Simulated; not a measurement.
# HfCo, PBE: a self-consistent calculation at fixed positions

Program: an electronic-structure code (development build), plane waves with its own PAW datasets. The cell is strained, with displaced atoms. It was generated, and needn't be a real material.

## Input

Lengths are in Å, energies in eV and positions fractional. Keys for the starting density, mixing and convergence are left out.

```yaml
crystal:
  lattice:
    - [3.201954, 0.004003, -0.006966]
    - [0.004003, 3.230938, -0.023096]
    - [-0.006966, -0.023096, 3.145057]
  atoms:
    - { symbol: Hf, position: [0.518004, 0.444159, 0.493632] }
    - { symbol: Co, position: [0.950544, 0.987539, 0.962811] }
kpoints:
  mp_grid: { grid: [6, 6, 6], shift: [0.5, 0.5, 0.5] }
magnetization:
  spin_polarized: false
scf:
  occupations: { method: fermi_dirac }
  lower_state_search: "off"
hamiltonian:
  pseudopotentials: { kind: paw }
  xc: pbe
basis:
  ecutwfc: 420
```

## Result

- Free energy: -20848.0992 eV per cell, -10424.0496 eV per atom (its zero depends on the PAW datasets)
- Energy extrapolated to zero smearing: -20848.0517 eV per cell
- Valence electrons: 43
- k-points at the start of the run: 108
- Spin: not polarised

Electrons near each atom are the smooth valence density's integral over a sphere (radii in Å: Hf 1.40, Co 1.39). The spheres may overlap, only waves up to 11 Å⁻¹ are summed, and the values aren't ionic charges.

| Atom | Electrons |
|---|---|
| Hf 1 | 24.08 |
| Co 2 | 16.85 |

Long-wave Fourier components of the smooth valence density, as its integral over the cell times exp(-iG·r), in electrons:

| h k l | d, Å | Re | Im |
|---|---|---|---|
| 0 1 0 | 3.231 | -4.01 | -5.27 |
| 1 0 0 | 3.202 | -5.56 | 6.09 |
| 0 0 1 | 3.145 | -5.29 | 2.31 |
| 1 1 0 | 2.277 | 23.3 | 7.29 |
| 1 -1 0 | 2.271 | 22.7 | -3.75 |
| 0 1 -1 | 2.270 | 23.6 | 2.59 |
| 1 0 -1 | 2.248 | 24.1 | -1.28 |
| 1 0 1 | 2.239 | 22.6 | 4.44 |
| 0 1 1 | 2.237 | 22.6 | 8.41 |
| 1 1 -1 | 1.856 | -2.12 | -0.81 |
| 1 -1 1 | 1.848 | -2.19 | 8.48 |
| 1 -1 -1 | 1.835 | -0.81 | 5.26 |
| 1 1 1 | 1.833 | -3.38 | 2.11 |
| 0 2 0 | 1.615 | 14.4 | 6.97 |

This state isn't known to be the ground state.
